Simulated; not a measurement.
# Ni6Zn2Si4, a composed functional: a self-consistent calculation at fixed positions

Program: an electronic-structure code (development build), plane waves with its own PAW datasets. The cell is a known structure type with other elements put in, at an estimated volume. It was generated, and needn't be a real material.

## Input

Lengths are in Å, energies in eV and positions fractional. Keys for the starting density, mixing and convergence are left out.

```yaml
crystal:
  lattice:
    - [0.0, 3.160783, 0.0]
    - [5.196805, -1.580391, 0.0]
    - [1.774491, 0.0, -9.048018]
  atoms:
    - { symbol: Ni, position: [0.21879, 0.43758, 0.74873] }
    - { symbol: Ni, position: [0.78121, 0.56242, 0.25127] }
    - { symbol: Ni, position: [0.4968, 0.9936, 0.71032] }
    - { symbol: Ni, position: [0.5032, 0.0064, 0.28968] }
    - { symbol: Ni, position: [0.63894, 0.27788, 0.99695] }
    - { symbol: Ni, position: [0.36106, 0.72212, 0.00305] }
    - { symbol: Zn, position: [0.13845, 0.2769, 0.47466] }
    - { symbol: Zn, position: [0.86155, 0.7231, 0.52534] }
    - { symbol: Si, position: [0.155, 0.31, 0.1849] }
    - { symbol: Si, position: [0.845, 0.69, 0.8151] }
    - { symbol: Si, position: [0.0145, 0.029, 0.8881] }
    - { symbol: Si, position: [0.9855, 0.971, 0.1119] }
kpoints:
  mp_grid: { grid: [6, 4, 2], shift: [0.5, 0.5, 0.0] }
magnetization:
  spin_polarized: false
scf:
  occupations: { method: fermi_dirac }
  lower_state_search: "off"
hamiltonian:
  pseudopotentials: { kind: paw }
  xc: { exchange: r2scan, correlation: pbe }
basis:
  ecutwfc: 500
```

## Result

- Free energy: -44273.1321 eV per cell, -3689.4277 eV per atom (its zero depends on the PAW datasets)
- Energy extrapolated to zero smearing: -44273.0632 eV per cell
- Valence electrons: 148
- k-points at the start of the run: 24
- Spin: not polarised

Electrons near each atom are the smooth valence density's integral over a sphere (radii in Å: Ni 1.38, Zn 1.40, Si 1.40). The spheres may overlap, only waves up to 11 Å⁻¹ are summed, and the values aren't ionic charges.

| Atom | Electrons |
|---|---|
| Ni 1 | 17.95 |
| Ni 2 | 17.95 |
| Ni 3 | 17.88 |
| Ni 4 | 17.88 |
| Ni 5 | 18.20 |
| Ni 6 | 18.20 |
| Zn 7 | 11.07 |
| Zn 8 | 11.07 |
| Si 9 | 4.39 |
| Si 10 | 4.39 |
| Si 11 | 4.73 |
| Si 12 | 4.73 |

Long-wave Fourier components of the smooth valence density, as its integral over the cell times exp(-iG·r), in electrons:

| h k l | d, Å | Re | Im |
|---|---|---|---|
| 0 0 1 | 9.048 | 11.4 | 0.00 |
| 0 1 0 | 5.100 | -3.53 | 0.00 |
| 0 1 1 | 4.861 | -2.08 | 0.00 |
| 0 0 2 | 4.524 | -11.1 | 0.00 |
| 0 1 -1 | 4.117 | -12.0 | 0.00 |
| 0 1 2 | 3.763 | 0.21 | 0.00 |
| 0 1 -2 | 3.101 | -10.7 | 0.00 |
| 1 0 0 | 3.019 | -25.2 | 0.00 |
| 1 -1 0 | 3.019 | -25.2 | 0.00 |
| 0 0 3 | 3.016 | 28.2 | 0.00 |
| 1 0 1 | 2.914 | 3.91 | 0.00 |
| 1 -1 -1 | 2.914 | 3.91 | 0.00 |
| 0 1 3 | 2.847 | 0.58 | 0.00 |
| 1 0 -1 | 2.816 | -41.8 | 0.00 |

This state isn't known to be the ground state.
